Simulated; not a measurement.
# Y2Ge4Al4, RPBE: a self-consistent calculation at fixed positions

Program: an electronic-structure code (development build), plane waves with its own PAW datasets. The cell is a slab in vacuum. It was generated, and needn't be a real material.

## Input

Lengths are in Å, energies in eV and positions fractional. Keys for the starting density, mixing and convergence are left out.

```yaml
crystal:
  lattice:
    - [6.682292, 0.0, 0.0]
    - [0.069582, 4.300984, 0.0]
    - [0.0, 0.0, 23.54914297]
  atoms:
    - { symbol: "Y", position: [0.938782, 0.619943, 0.47408031] }
    - { symbol: "Y", position: [0.997792, 0.081918, 0.63905268] }
    - { symbol: Ge, position: [0.271621, 0.031989, 0.42629379] }
    - { symbol: Ge, position: [0.283275, 0.564954, 0.57379829] }
    - { symbol: Ge, position: [0.738998, 0.559201, 0.36094732] }
    - { symbol: Ge, position: [0.752283, 0.106783, 0.52443092] }
    - { symbol: Al, position: [0.607763, 0.087332, 0.4182066] }
    - { symbol: Al, position: [0.669976, 0.572386, 0.58363938] }
    - { symbol: Al, position: [0.384191, 0.620921, 0.37403787] }
    - { symbol: Al, position: [0.340987, 0.080822, 0.51930705] }
kpoints:
  mp_grid: { grid: [3, 4, 1], shift: [0.0, 0.0, 0.0] }
magnetization:
  spin_polarized: false
scf:
  occupations: { method: fermi_dirac }
  lower_state_search: "off"
hamiltonian:
  pseudopotentials: { kind: paw }
  xc: rpbe
efield:
  axis: 3
  dipole_correction: true
basis:
  ecutwfc: 420
```

## Result

- Free energy: -27073.7893 eV per cell, -2707.3789 eV per atom (its zero depends on the PAW datasets)
- Energy extrapolated to zero smearing: -27073.7270 eV per cell
- Valence electrons: 90
- k-points at the start of the run: 7
- Spin: not polarised

Electrons near each atom are the smooth valence density's integral over a sphere (radii in Å: Y 1.40, Ge 1.40, Al 1.40). The spheres may overlap, only waves up to 11 Å⁻¹ are summed, and the values aren't ionic charges.

| Atom | Electrons |
|---|---|
| Y 1 | 8.88 |
| Y 2 | 8.68 |
| Ge 3 | 13.38 |
| Ge 4 | 12.99 |
| Ge 5 | 12.88 |
| Ge 6 | 13.18 |
| Al 7 | 2.23 |
| Al 8 | 1.98 |
| Al 9 | 2.11 |
| Al 10 | 2.20 |

Long-wave Fourier components of the smooth valence density, as its integral over the cell times exp(-iG·r), in electrons:

| h k l | d, Å | Re | Im |
|---|---|---|---|
| 0 0 1 | 23.549 | -75.2 | -3.71 |
| 0 0 2 | 11.775 | 40.3 | 4.38 |
| 0 0 3 | 7.850 | -5.90 | -1.04 |
| 1 0 0 | 6.681 | 6.82 | 4.05 |
| 1 0 1 | 6.428 | 2.02 | 5.12 |
| 1 0 -1 | 6.428 | -12.3 | -8.67 |
| 0 0 4 | 5.887 | -12.0 | -4.30 |
| 1 0 2 | 5.811 | -6.27 | -9.85 |
| 1 0 -2 | 5.811 | 9.70 | 5.46 |
| 1 0 3 | 5.088 | 1.23 | 3.30 |
| 1 0 -3 | 5.088 | -1.03 | 0.58 |
| 0 0 5 | 4.710 | 11.6 | 8.21 |
| 1 0 4 | 4.417 | 10.5 | 13.3 |
| 1 0 -4 | 4.417 | -7.17 | -1.37 |

This state isn't known to be the ground state.
